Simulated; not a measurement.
# Pt12P4, RPBE: a self-consistent calculation at fixed positions

Program: an electronic-structure code (development build), plane waves with its own PAW datasets. The cell is a known structure type with other elements put in, at an estimated volume. It was generated, and needn't be a real material.

## Input

Lengths are in Å, energies in eV and positions fractional. Keys for the starting density, mixing and convergence are left out.

```yaml
crystal:
  lattice:
    - [6.079144, 0.0, 0.0]
    - [0.0, 7.579841, 0.0]
    - [0.0, 0.0, 5.259565]
  atoms:
    - { symbol: Pt, position: [0.0264, 0.25, 0.87] }
    - { symbol: Pt, position: [0.4736, 0.75, 0.37] }
    - { symbol: Pt, position: [0.5264, 0.25, 0.63] }
    - { symbol: Pt, position: [0.9736, 0.75, 0.13] }
    - { symbol: P, position: [0.8834, 0.25, 0.455] }
    - { symbol: P, position: [0.6166, 0.75, 0.955] }
    - { symbol: P, position: [0.3834, 0.25, 0.045] }
    - { symbol: P, position: [0.1166, 0.75, 0.545] }
    - { symbol: Pt, position: [0.1763, 0.0636, 0.3373] }
    - { symbol: Pt, position: [0.3237, 0.9364, 0.8373] }
    - { symbol: Pt, position: [0.6763, 0.4364, 0.1627] }
    - { symbol: Pt, position: [0.8237, 0.5636, 0.6627] }
    - { symbol: Pt, position: [0.8237, 0.9364, 0.6627] }
    - { symbol: Pt, position: [0.6763, 0.0636, 0.1627] }
    - { symbol: Pt, position: [0.3237, 0.5636, 0.8373] }
    - { symbol: Pt, position: [0.1763, 0.4364, 0.3373] }
kpoints:
  mp_grid: { grid: [3, 3, 4], shift: [0.5, 0.0, 0.5] }
magnetization:
  spin_polarized: false
scf:
  occupations: { method: fermi_dirac }
  lower_state_search: "off"
hamiltonian:
  pseudopotentials: { kind: paw }
  xc: rpbe
basis:
  ecutwfc: 420
```

## Result

- Free energy: -153480.2747 eV per cell, -9592.5172 eV per atom (its zero depends on the PAW datasets)
- Energy extrapolated to zero smearing: -153480.1443 eV per cell
- Valence electrons: 236
- k-points at the start of the run: 8
- Spin: not polarised

Electrons near each atom are the smooth valence density's integral over a sphere (radii in Å: Pt 1.40, P 1.39). The spheres may overlap, only waves up to 11 Å⁻¹ are summed, and the values aren't ionic charges.

| Atom | Electrons |
|---|---|
| Pt 1 | 17.06 |
| Pt 2 | 17.06 |
| Pt 3 | 17.06 |
| Pt 4 | 17.06 |
| P 5 | 5.46 |
| P 6 | 5.46 |
| P 7 | 5.46 |
| P 8 | 5.46 |
| Pt 9 | 17.09 |
| Pt 10 | 17.09 |
| Pt 11 | 17.09 |
| Pt 12 | 17.09 |
| Pt 13 | 17.09 |
| Pt 14 | 17.09 |
| Pt 15 | 17.09 |
| Pt 16 | 17.09 |

Long-wave Fourier components of the smooth valence density, as its integral over the cell times exp(-iG·r), in electrons:

| h k l | d, Å | Re | Im |
|---|---|---|---|
| 0 1 1 | 4.321 | 0.35 | 0.00 |
| 0 1 -1 | 4.321 | -0.35 | 0.00 |
| 1 0 1 | 3.978 | 3.55 | 0.00 |
| 1 0 -1 | 3.978 | 3.55 | 0.00 |
| 0 2 0 | 3.790 | 10.3 | 0.00 |
| 1 1 1 | 3.522 | 6.57 | 0.00 |
| 1 1 -1 | 3.522 | 6.57 | 0.00 |
| 1 -1 1 | 3.522 | -6.57 | 0.00 |
| 1 -1 -1 | 3.522 | -6.57 | 0.00 |
| 2 0 0 | 3.040 | -10.3 | 0.00 |
| 2 1 0 | 2.821 | -33.1 | 0.00 |
| 2 -1 0 | 2.821 | 33.1 | 0.00 |
| 1 2 1 | 2.744 | -35.6 | 0.00 |
| 1 2 -1 | 2.744 | -35.6 | 0.00 |

This state isn't known to be the ground state.
